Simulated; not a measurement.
# Zr2Fe4, LDA: a self-consistent calculation at fixed positions

Program: an electronic-structure code (development build), plane waves with its own PAW datasets. The cell is strained, with displaced atoms. It was generated, and needn't be a real material.

## Input

Lengths are in Å, energies in eV and positions fractional. Keys for the starting density, mixing and convergence are left out.

```yaml
crystal:
  lattice:
    - [0.046394, 3.438876, 3.230708]
    - [3.47161, -0.115365, 3.392467]
    - [3.38162, 3.510645, -0.025375]
  atoms:
    - { symbol: Zr, position: [0.003853, 0.990474, 0.98891] }
    - { symbol: Zr, position: [0.248834, 0.241102, 0.256] }
    - { symbol: Fe, position: [0.628797, 0.611861, 0.620811], spin: 4, spin_axis: [1.0, 0.0, 0.0] }
    - { symbol: Fe, position: [0.129425, 0.63965, 0.604113], spin: 4, spin_axis: [-0.5, 0.86602, 0.0] }
    - { symbol: Fe, position: [0.612493, 0.621056, 0.13699], spin: 4, spin_axis: [-0.49999, -0.86603, 0.0] }
    - { symbol: Fe, position: [0.618395, 0.142195, 0.62746], spin: 4, spin_axis: [1.0, 1.0e-05, 0.0] }
kpoints:
  mp_grid: { grid: [5, 5, 5], shift: [0.5, 0.5, 0.5] }
magnetization:
  noncollinear: true
  spin_orbit: false
scf:
  occupations: { method: fermi_dirac }
hamiltonian:
  pseudopotentials: { kind: paw }
  xc: lda
basis:
  ecutwfc: 420
```

## Result

- Free energy: -25836.6202 eV per cell, -4306.1034 eV per atom (its zero depends on the PAW datasets)
- Energy extrapolated to zero smearing: -25836.4947 eV per cell
- Valence electrons: 88
- k-points at the start of the run: 63
- Spin: spinor wavefunctions
- Total spin moment of the cell: about (-1.4, 3.1, 0.0) μB

Electrons near each atom are the smooth valence density's integral over a sphere (radii in Å: Zr 1.40, Fe 1.40). The spheres may overlap, only waves up to 11 Å⁻¹ are summed, and the values aren't ionic charges. The spin moments are the program's own, under a smooth weight round each atom that overlaps its neighbours', so an atom can show some of a neighbour's spin and they needn't add up to the total.

| Atom | Electrons | Spin moment (x, y, z), μB |
|---|---|---|
| Zr 1 | 10.31 | 0.07, -0.14, 0.00 |
| Zr 2 | 10.35 | 0.07, -0.14, 0.00 |
| Fe 3 | 16.31 | -0.44, 0.95, 0.00 |
| Fe 4 | 16.34 | -0.46, 0.99, 0.00 |
| Fe 5 | 16.31 | -0.42, 0.90, 0.00 |
| Fe 6 | 16.27 | -0.33, 0.71, 0.00 |

Long-wave Fourier components of the smooth valence density, as its integral over the cell times exp(-iG·r), in electrons:

| h k l | d, Å | Re | Im |
|---|---|---|---|
| 0 1 0 | 4.088 | -11.4 | 10.0 |
| 0 0 1 | 3.943 | -13.0 | 9.19 |
| 1 1 1 | 3.911 | -12.1 | -8.71 |
| 1 0 0 | 3.834 | -11.7 | 9.33 |
| 1 0 1 | 3.528 | -0.99 | 0.46 |
| 0 1 1 | 3.401 | 3.90 | 0.76 |
| 1 1 0 | 3.319 | 4.24 | -0.20 |
| 0 1 -1 | 2.486 | 8.99 | -1.37 |
| 1 -1 0 | 2.462 | 9.10 | -3.28 |
| 1 1 2 | 2.436 | 8.76 | 0.53 |
| 1 2 1 | 2.424 | 9.01 | 1.04 |
| 2 1 1 | 2.354 | 8.35 | 0.69 |
| 1 0 -1 | 2.329 | 8.43 | -0.09 |
| 1 -1 1 | 2.157 | 18.3 | -13.8 |

This state isn't known to be the ground state.
